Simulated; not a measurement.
# ThAu2In, revPBE: a self-consistent calculation at fixed positions

Program: an electronic-structure code (development build), plane waves with its own PAW datasets. The cell is disordered. It was generated, and needn't be a real material.

## Input

Lengths are in Å, energies in eV and positions fractional. Keys for the starting density, mixing and convergence are left out.

```yaml
crystal:
  lattice:
    - [4.125636, 0.408123, 0.139744]
    - [-0.704761, 4.44114, -0.206642]
    - [-0.105931, 0.902191, 4.929754]
  atoms:
    - { symbol: Th, position: [0.74264, 0.433089, 0.503246] }
    - { symbol: Au, position: [0.328175, 0.409433, 0.014225] }
    - { symbol: Au, position: [0.274354, 0.871677, 0.262007] }
    - { symbol: In, position: [0.249862, 0.9427, 0.75209] }
kpoints:
  mp_grid: { grid: [4, 4, 4], shift: [0.0, 0.5, 0.0] }
magnetization:
  spin_polarized: false
scf:
  occupations: { method: fermi_dirac }
  lower_state_search: "off"
hamiltonian:
  pseudopotentials: { kind: paw }
  xc: revpbe
basis:
  ecutwfc: 420
```

## Result

- Free energy: -45169.0116 eV per cell, -11292.2529 eV per atom (its zero depends on the PAW datasets)
- Energy extrapolated to zero smearing: -45168.9554 eV per cell
- Valence electrons: 63
- k-points at the start of the run: 32
- Spin: not polarised

Electrons near each atom are the smooth valence density's integral over a sphere (radii in Å: Th 1.40, Au 1.40, In 1.40). The spheres may overlap, only waves up to 11 Å⁻¹ are summed, and the values aren't ionic charges.

| Atom | Electrons |
|---|---|
| Th 1 | 8.54 |
| Au 2 | 18.17 |
| Au 3 | 18.24 |
| In 4 | 11.92 |

Long-wave Fourier components of the smooth valence density, as its integral over the cell times exp(-iG·r), in electrons:

| h k l | d, Å | Re | Im |
|---|---|---|---|
| 0 0 1 | 4.963 | 7.04 | -6.54 |
| 0 1 0 | 4.450 | 0.74 | 3.46 |
| 1 0 0 | 4.138 | -9.42 | -30.5 |
| 0 1 1 | 3.567 | -1.12 | -5.97 |
| 1 0 1 | 3.240 | -10.8 | -12.0 |
| 1 -1 0 | 3.133 | -3.54 | -12.2 |
| 1 0 -1 | 3.119 | -0.20 | -16.1 |
| 0 1 -1 | 3.107 | -12.4 | -5.28 |
| 1 1 0 | 2.937 | 10.3 | -7.68 |
| 1 -1 -1 | 2.735 | 10.2 | 2.99 |
| 1 1 1 | 2.670 | -3.51 | 9.60 |
| 1 -1 1 | 2.572 | 11.1 | 12.8 |
| 0 0 2 | 2.481 | -3.80 | -0.16 |
| 1 1 -1 | 2.406 | -1.29 | 15.0 |

This state isn't known to be the ground state.
